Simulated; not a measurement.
# S8Lu4Cd2, PBE: a self-consistent calculation at fixed positions

Program: an electronic-structure code (development build), plane waves with its own PAW datasets. The cell is strained, with displaced atoms. It was generated, and needn't be a real material.

## Input

Lengths are in Å, energies in eV and positions fractional. Keys for the starting density, mixing and convergence are left out.

```yaml
crystal:
  lattice:
    - [0.098104, 5.326117, 5.515085]
    - [5.639762, 0.003337, 5.609852]
    - [5.585253, 5.366374, 0.057846]
  atoms:
    - { symbol: S, position: [0.374391, 0.394251, 0.367725] }
    - { symbol: S, position: [0.375991, 0.880872, 0.878984] }
    - { symbol: S, position: [0.37502, 0.372625, 0.8664] }
    - { symbol: S, position: [0.877109, 0.389757, 0.865588] }
    - { symbol: S, position: [0.886074, 0.366479, 0.369559] }
    - { symbol: S, position: [0.869415, 0.879784, 0.85877] }
    - { symbol: S, position: [0.396224, 0.864636, 0.370446] }
    - { symbol: S, position: [0.865919, 0.860827, 0.393103] }
    - { symbol: Lu, position: [0.616541, 0.627631, 0.622651] }
    - { symbol: Lu, position: [0.123641, 0.628002, 0.619616] }
    - { symbol: Lu, position: [0.629028, 0.623555, 0.111704] }
    - { symbol: Lu, position: [0.624918, 0.130123, 0.62096] }
    - { symbol: Cd, position: [0.00424, 0.990103, 0.002528] }
    - { symbol: Cd, position: [0.250215, 0.258936, 0.247982] }
kpoints:
  mp_grid: { grid: [3, 3, 3], shift: [0.5, 0.5, 0.0] }
magnetization:
  spin_polarized: false
scf:
  occupations: { method: fermi_dirac }
  lower_state_search: "off"
hamiltonian:
  pseudopotentials: { kind: paw }
  xc: pbe
basis:
  ecutwfc: 420
```

## Result

- Free energy: -82677.0174 eV per cell, -5905.5012 eV per atom (its zero depends on the PAW datasets)
- Energy extrapolated to zero smearing: -82677.0173 eV per cell
- Valence electrons: 188
- k-points at the start of the run: 14
- Spin: not polarised

Electrons near each atom are the smooth valence density's integral over a sphere (radii in Å: S 1.32, Lu 1.40, Cd 1.40). The spheres may overlap, only waves up to 11 Å⁻¹ are summed, and the values aren't ionic charges.

| Atom | Electrons |
|---|---|
| S 1 | 5.47 |
| S 2 | 5.50 |
| S 3 | 5.47 |
| S 4 | 5.44 |
| S 5 | 5.49 |
| S 6 | 5.46 |
| S 7 | 5.44 |
| S 8 | 5.47 |
| Lu 9 | 22.85 |
| Lu 10 | 22.88 |
| Lu 11 | 22.86 |
| Lu 12 | 22.85 |
| Cd 13 | 18.87 |
| Cd 14 | 18.97 |

Long-wave Fourier components of the smooth valence density, as its integral over the cell times exp(-iG·r), in electrons:

| h k l | d, Å | Re | Im |
|---|---|---|---|
| 1 1 1 | 6.384 | -13.5 | -15.0 |
| 0 1 0 | 6.379 | -15.7 | 15.7 |
| 0 0 1 | 6.300 | -14.1 | 14.3 |
| 1 0 0 | 6.237 | -14.5 | 13.4 |
| 0 1 1 | 5.562 | -1.19 | 1.43 |
| 1 1 0 | 5.532 | 0.00 | 1.55 |
| 1 0 1 | 5.344 | -1.11 | -0.97 |
| 1 2 1 | 3.977 | 31.0 | 2.94 |
| 1 1 2 | 3.869 | 31.0 | -4.19 |
| 1 0 -1 | 3.869 | 30.8 | 1.08 |
| 0 1 -1 | 3.857 | 30.7 | -0.20 |
| 1 -1 0 | 3.838 | 30.6 | 0.33 |
| 2 1 1 | 3.830 | 30.6 | -2.85 |
| 1 2 2 | 3.370 | 41.4 | -37.7 |

This state isn't known to be the ground state.
